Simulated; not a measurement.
# Hf2Zn4, PBE: a self-consistent calculation at fixed positions

Program: an electronic-structure code (development build), plane waves with its own PAW datasets. The cell is disordered. It was generated, and needn't be a real material.

## Input

Lengths are in Å, energies in eV and positions fractional. Keys for the starting density, mixing and convergence are left out.

```yaml
crystal:
  lattice:
    - [4.495917, -0.811894, -0.473543]
    - [-0.228545, 4.474527, -0.119495]
    - [0.18618, -0.245343, 5.317772]
  atoms:
    - { symbol: Hf, position: [0.440756, 0.385051, 0.494218] }
    - { symbol: Hf, position: [0.107207, 0.314628, 0.969119] }
    - { symbol: Zn, position: [0.121391, 0.840097, 0.258662] }
    - { symbol: Zn, position: [0.494682, 0.906989, 0.804889] }
    - { symbol: Zn, position: [0.638981, 0.914425, 0.269312] }
    - { symbol: Zn, position: [0.964473, 0.759836, 0.695894] }
kpoints:
  mp_grid: { grid: [4, 4, 4], shift: [0.5, 0.0, 0.0] }
magnetization:
  spin_polarized: false
scf:
  occupations: { method: fermi_dirac }
  lower_state_search: "off"
hamiltonian:
  pseudopotentials: { kind: paw }
  xc: pbe
basis:
  ecutwfc: 420
```

## Result

- Free energy: -44717.0841 eV per cell, -7452.8474 eV per atom (its zero depends on the PAW datasets)
- Energy extrapolated to zero smearing: -44717.0205 eV per cell
- Valence electrons: 100
- k-points at the start of the run: 32
- Spin: not polarised

Electrons near each atom are the smooth valence density's integral over a sphere (radii in Å: Hf 1.40, Zn 1.40). The spheres may overlap, only waves up to 11 Å⁻¹ are summed, and the values aren't ionic charges.

| Atom | Electrons |
|---|---|
| Hf 1 | 24.00 |
| Hf 2 | 23.96 |
| Zn 3 | 11.73 |
| Zn 4 | 11.57 |
| Zn 5 | 11.57 |
| Zn 6 | 11.60 |

Long-wave Fourier components of the smooth valence density, as its integral over the cell times exp(-iG·r), in electrons:

| h k l | d, Å | Re | Im |
|---|---|---|---|
| 0 0 1 | 5.295 | -2.21 | 2.39 |
| 1 0 0 | 4.463 | -2.63 | -18.3 |
| 0 1 0 | 4.351 | -1.31 | -4.32 |
| 1 0 -1 | 3.554 | 25.7 | -8.57 |
| 1 -1 0 | 3.548 | 14.6 | 7.96 |
| 0 1 -1 | 3.521 | 6.19 | -0.97 |
| 1 0 1 | 3.286 | 26.6 | -3.38 |
| 0 1 1 | 3.222 | 9.53 | -12.3 |
| 1 -1 1 | 2.962 | -14.5 | 24.5 |
| 1 -1 -1 | 2.933 | -14.6 | 26.8 |
| 1 1 0 | 2.810 | -14.7 | 14.8 |
| 0 0 2 | 2.648 | 2.72 | 9.92 |
| 1 1 -1 | 2.602 | -25.2 | -15.2 |
| 1 1 1 | 2.378 | -17.2 | -33.2 |

This state isn't known to be the ground state.
